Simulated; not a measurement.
# P2Mn2Na2, r2SCAN: a self-consistent calculation at fixed positions

Program: an electronic-structure code (development build), plane waves with its own PAW datasets. The cell is a known structure type with other elements put in, then strained and with its atoms displaced. It was generated, and needn't be a real material.

## Input

Lengths are in Å, energies in eV and positions fractional. Keys for the starting density, mixing and convergence are left out.

```yaml
crystal:
  lattice:
    - [4.033153, -0.001151, 0.020719]
    - [-0.001151, 4.016559, -0.000759]
    - [0.034862, -0.001277, 6.758198]
  atoms:
    - { symbol: P, position: [0.011541, 0.498053, 0.221726] }
    - { symbol: P, position: [0.488535, 0.058003, 0.811605] }
    - { symbol: Mn, position: [0.030269, 0.869275, 0.008775] }
    - { symbol: Mn, position: [0.482173, 0.471564, 0.032416] }
    - { symbol: Na, position: [0.994377, 0.539034, 0.631904] }
    - { symbol: Na, position: [0.412845, 0.040076, 0.352809] }
kpoints:
  mp_grid: { grid: [5, 5, 3], shift: [0.0, 0.5, 0.0] }
magnetization:
  spin_polarized: false
scf:
  occupations: { method: cold, width: 0.0164 }
  lower_state_search: "off"
hamiltonian:
  pseudopotentials: { kind: paw }
  xc: r2scan
basis:
  ecutwfc: 500
```

## Result

- Free energy: -12303.0568 eV per cell, -2050.5095 eV per atom (its zero depends on the PAW datasets)
- Energy extrapolated to zero smearing: -12303.0569 eV per cell
- Valence electrons: 58
- k-points at the start of the run: 38
- Spin: not polarised

Electrons near each atom are the smooth valence density's integral over a sphere (radii in Å: P 1.39, Mn 1.40, Na 1.40). The spheres may overlap, only waves up to 11 Å⁻¹ are summed, and the values aren't ionic charges.

| Atom | Electrons |
|---|---|
| P 1 | 4.93 |
| P 2 | 4.59 |
| Mn 3 | 14.77 |
| Mn 4 | 14.73 |
| Na 5 | 8.31 |
| Na 6 | 8.41 |

Long-wave Fourier components of the smooth valence density, as the integral over the cell of the density times exp(-iG·r), in electrons:

| h k l | d, Å | Re | Im |
|---|---|---|---|
| 0 0 1 | 6.758 | 19.1 | -4.31 |
| 1 0 0 | 4.033 | 0.97 | -7.70 |
| 0 1 0 | 4.017 | -3.88 | 5.60 |
| 1 0 1 | 3.479 | -5.06 | 5.61 |
| 0 1 -1 | 3.453 | -0.47 | 10.2 |
| 0 1 1 | 3.452 | -4.17 | 1.63 |
| 1 0 -1 | 3.448 | 2.00 | -8.60 |
| 0 0 2 | 3.379 | 14.8 | -5.07 |
| 1 -1 0 | 2.847 | 1.48 | -16.3 |
| 1 1 0 | 2.845 | 2.02 | 8.96 |
| 1 -1 1 | 2.631 | 18.1 | -8.02 |
| 1 1 1 | 2.629 | 21.9 | 6.84 |
| 1 -1 -1 | 2.616 | 22.6 | -2.04 |
| 1 1 -1 | 2.616 | 25.4 | 10.6 |

This state isn't known to be the ground state. Spin polarisation was switched off, and a magnetic state may lie much lower.
